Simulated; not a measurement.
# Ta, PBE: a self-consistent calculation at fixed positions

Program: an electronic-structure code (development build), plane waves with its own PAW datasets. The system is an isolated atom, molecule or cluster in a periodic box.

## Input

Lengths are in Å, energies in eV and positions fractional. Keys for the starting density, mixing and convergence are left out.

```yaml
crystal:
  lattice:
    - [8.84285, 0.0, 0.0]
    - [0.0, 9.260481, 0.0]
    - [0.0, 0.0, 9.250442]
  atoms:
    - { symbol: Ta, position: [0.5, 0.5, 0.5], spin: 3.0 }
kpoints:
  mp_grid: { grid: [1, 1, 1], shift: [0.0, 0.0, 0.0] }
magnetization:
  spin_polarized: true
scf:
  occupations: { method: fermi_dirac, width: 0.0201 }
hamiltonian:
  pseudopotentials: { kind: paw }
  xc: pbe
basis:
  ecutwfc: 420
```

## Result

- Free energy: -9924.1431 eV per cell, -9924.1431 eV per atom (its zero depends on the PAW datasets)
- Energy extrapolated to zero smearing: -9924.1431 eV per cell
- Valence electrons: 13
- k-points at the start of the run: 1 (the crystal's symmetry wasn't imposed)
- Spin: collinear
- Total spin moment of the cell: about 3.0 μB

Electrons near each atom are the smooth valence density's integral over a sphere (radii in Å: Ta 1.40). The spheres may overlap, only waves up to 11 Å⁻¹ are summed, and the values aren't ionic charges. The spin moments are the program's own, from other spheres that don't overlap.

| Atom | Electrons | Spin moment, μB |
|---|---|---|
| Ta 1 | 10.72 | 3.00 |

Long-wave Fourier components of the smooth valence density, as its integral over the cell times exp(-iG·r), in electrons:

| h k l | d, Å | Re | Im |
|---|---|---|---|
| 0 1 0 | 9.261 | -11.9 | 0.00 |
| 0 0 1 | 9.250 | -11.9 | 0.00 |
| 1 0 0 | 8.843 | -11.7 | 0.00 |
| 0 1 1 | 6.545 | 10.9 | 0.00 |
| 0 1 -1 | 6.545 | 10.9 | 0.00 |
| 1 1 0 | 6.395 | 10.8 | 0.00 |
| 1 -1 0 | 6.395 | 10.8 | 0.00 |
| 1 0 1 | 6.392 | 10.8 | 0.00 |
| 1 0 -1 | 6.392 | 10.8 | 0.00 |
| 1 1 1 | 5.261 | -9.98 | 0.00 |
| 1 1 -1 | 5.261 | -9.95 | 0.00 |
| 1 -1 1 | 5.261 | -9.98 | 0.00 |
| 1 -1 -1 | 5.261 | -9.95 | 0.00 |
| 0 2 0 | 4.630 | 9.34 | 0.00 |

This state isn't known to be the ground state.
